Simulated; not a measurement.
# Mo2Y2Si2, PBE0: a self-consistent calculation at fixed positions

Program: an electronic-structure code (development build), plane waves with its own PAW datasets. The cell is a known structure type with other elements put in, then strained and with its atoms displaced. It was generated, and needn't be a real material.

## Input

Lengths are in Å, energies in eV and positions fractional. Keys for the starting density, mixing and convergence are left out.

```yaml
crystal:
  lattice:
    - [4.254154, -0.006494, 0.009981]
    - [-2.132701, 3.607351, 0.03227]
    - [0.017926, 0.077272, 7.499261]
  atoms:
    - { symbol: Mo, position: [0.334241, 0.663091, 0.254086] }
    - { symbol: Mo, position: [0.661689, 0.320649, 0.750869] }
    - { symbol: "Y", position: [0.985904, 0.986216, 0.998632] }
    - { symbol: "Y", position: [0.002623, 0.010513, 0.497962] }
    - { symbol: Si, position: [0.349343, 0.677454, 0.745612] }
    - { symbol: Si, position: [0.659078, 0.330369, 0.25079] }
kpoints:
  mp_grid: { grid: [3, 3, 2], shift: [0, 0, 0] }
magnetization:
  spin_polarized: false
scf:
  occupations: { method: methfessel_paxton, width: 0.079 }
hamiltonian:
  pseudopotentials: { kind: paw }
  xc: pbe0
basis:
  ecutwfc: 420
```

## Result

The hybrid ran on the mesh above. Its free energy and density were then corrected to a 5×5×3 mesh, by adding the change that a PBE run showed between the two meshes.

- Free energy: -18889.3338 eV per cell, -3148.2223 eV per atom (its zero depends on the PAW datasets)
- Valence electrons: 58
- k-points at the start of the run: 10
- Spin: not polarised

Electrons near each atom are the smooth valence density's integral over a sphere (radii in Å: Mo 1.40, Y 1.40, Si 1.40). The spheres may overlap, only waves up to 11 Å⁻¹ are summed, and the values aren't ionic charges.

| Atom | Electrons |
|---|---|
| Mo 1 | 12.92 |
| Mo 2 | 12.92 |
| Y 3 | 8.95 |
| Y 4 | 8.98 |
| Si 5 | 3.79 |
| Si 6 | 3.77 |

Long-wave Fourier components of the smooth valence density, as its integral over the cell times exp(-iG·r), in electrons:

| h k l | d, Å | Re | Im |
|---|---|---|---|
| 0 0 1 | 7.498 | -0.36 | -0.04 |
| 0 0 2 | 3.749 | -9.40 | 0.79 |
| 1 -1 0 | 3.669 | 1.75 | 0.72 |
| 1 0 0 | 3.658 | 1.25 | 0.40 |
| 0 1 0 | 3.603 | 2.40 | -0.29 |
| 1 0 1 | 3.307 | -12.2 | 0.59 |
| 1 -1 -1 | 3.304 | -12.1 | 0.07 |
| 1 -1 1 | 3.287 | 12.2 | -1.13 |
| 0 1 1 | 3.274 | 12.5 | 1.47 |
| 1 0 -1 | 3.269 | 12.3 | 1.14 |
| 0 1 -1 | 3.222 | -12.2 | -0.18 |
| 1 0 2 | 2.638 | 16.8 | 0.37 |
| 1 -1 -2 | 2.631 | 16.5 | -0.02 |
| 0 1 2 | 2.625 | 15.5 | 0.40 |

This state isn't known to be the ground state.
